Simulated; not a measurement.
# Rb2Au2Te2, r2SCAN with spin-orbit coupling: a self-consistent calculation at fixed positions

Program: an electronic-structure code (development build), plane waves with its own PAW datasets. The cell is a known structure type with other elements put in, then strained and with its atoms displaced. It was generated, and needn't be a real material.

## Input

Lengths are in Å, energies in eV and positions fractional. Keys for the starting density, mixing and convergence are left out.

```yaml
crystal:
  lattice:
    - [6.267316, 5.4e-05, 0.000113]
    - [4.6e-05, 5.375535, 0.000188]
    - [0.000131, 0.000254, 7.237104]
  atoms:
    - { symbol: Rb, position: [0.244415, 0.522348, 0.74803] }
    - { symbol: Rb, position: [0.762365, 0.503338, 0.314304] }
    - { symbol: Au, position: [0.992512, 0.954906, 0.012255] }
    - { symbol: Au, position: [0.468016, 0.069756, 0.988754] }
    - { symbol: Te, position: [0.198605, 0.003722, 0.272846] }
    - { symbol: Te, position: [0.787929, 0.060456, 0.698566] }
kpoints:
  mp_grid: { grid: [3, 4, 3], shift: [0.0, 0.0, 0.5] }
magnetization:
  noncollinear: true
  spin_orbit: true
scf:
  occupations: { method: fermi_dirac }
hamiltonian:
  pseudopotentials: { kind: paw_fr }
  xc: r2scan
basis:
  ecutwfc: 500
```

## Result

- Free energy: -46795.2624 eV per cell, -7799.2104 eV per atom (its zero depends on the PAW datasets)
- Energy extrapolated to zero smearing: -46795.2623 eV per cell
- Valence electrons: 88
- k-points at the start of the run: 19
- Spin: spinor wavefunctions, with every site's spin moment under 0.01 μB

Electrons near each atom are the smooth valence density's integral over a sphere (radii in Å: Rb 1.40, Au 1.40, Te 1.40). The spheres may overlap, only waves up to 11 Å⁻¹ are summed, and the values aren't ionic charges.

| Atom | Electrons |
|---|---|
| Rb 1 | 7.45 |
| Rb 2 | 7.45 |
| Au 3 | 18.08 |
| Au 4 | 17.77 |
| Te 5 | 14.35 |
| Te 6 | 14.11 |

Long-wave Fourier components of the smooth valence density, as the integral over the cell of the density times exp(-iG·r), in electrons:

| h k l | d, Å | Re | Im |
|---|---|---|---|
| 0 0 1 | 7.237 | 25.0 | -0.06 |
| 1 0 0 | 6.267 | 8.87 | -2.23 |
| 0 1 0 | 5.375 | 42.6 | -6.52 |
| 1 0 1 | 4.738 | -12.8 | -10.6 |
| 1 0 -1 | 4.738 | 9.94 | -3.32 |
| 0 1 1 | 4.316 | 28.8 | -2.64 |
| 0 1 -1 | 4.315 | 20.7 | 1.10 |
| 1 1 0 | 4.080 | 9.82 | 6.43 |
| 1 -1 0 | 4.080 | 3.39 | -11.5 |
| 0 0 2 | 3.619 | -1.17 | -0.12 |
| 1 1 1 | 3.554 | -30.4 | 9.92 |
| 1 -1 -1 | 3.554 | 31.5 | -3.76 |
| 1 -1 1 | 3.554 | -26.8 | -18.6 |
| 1 1 -1 | 3.554 | 25.2 | 6.26 |

This state isn't known to be the ground state.
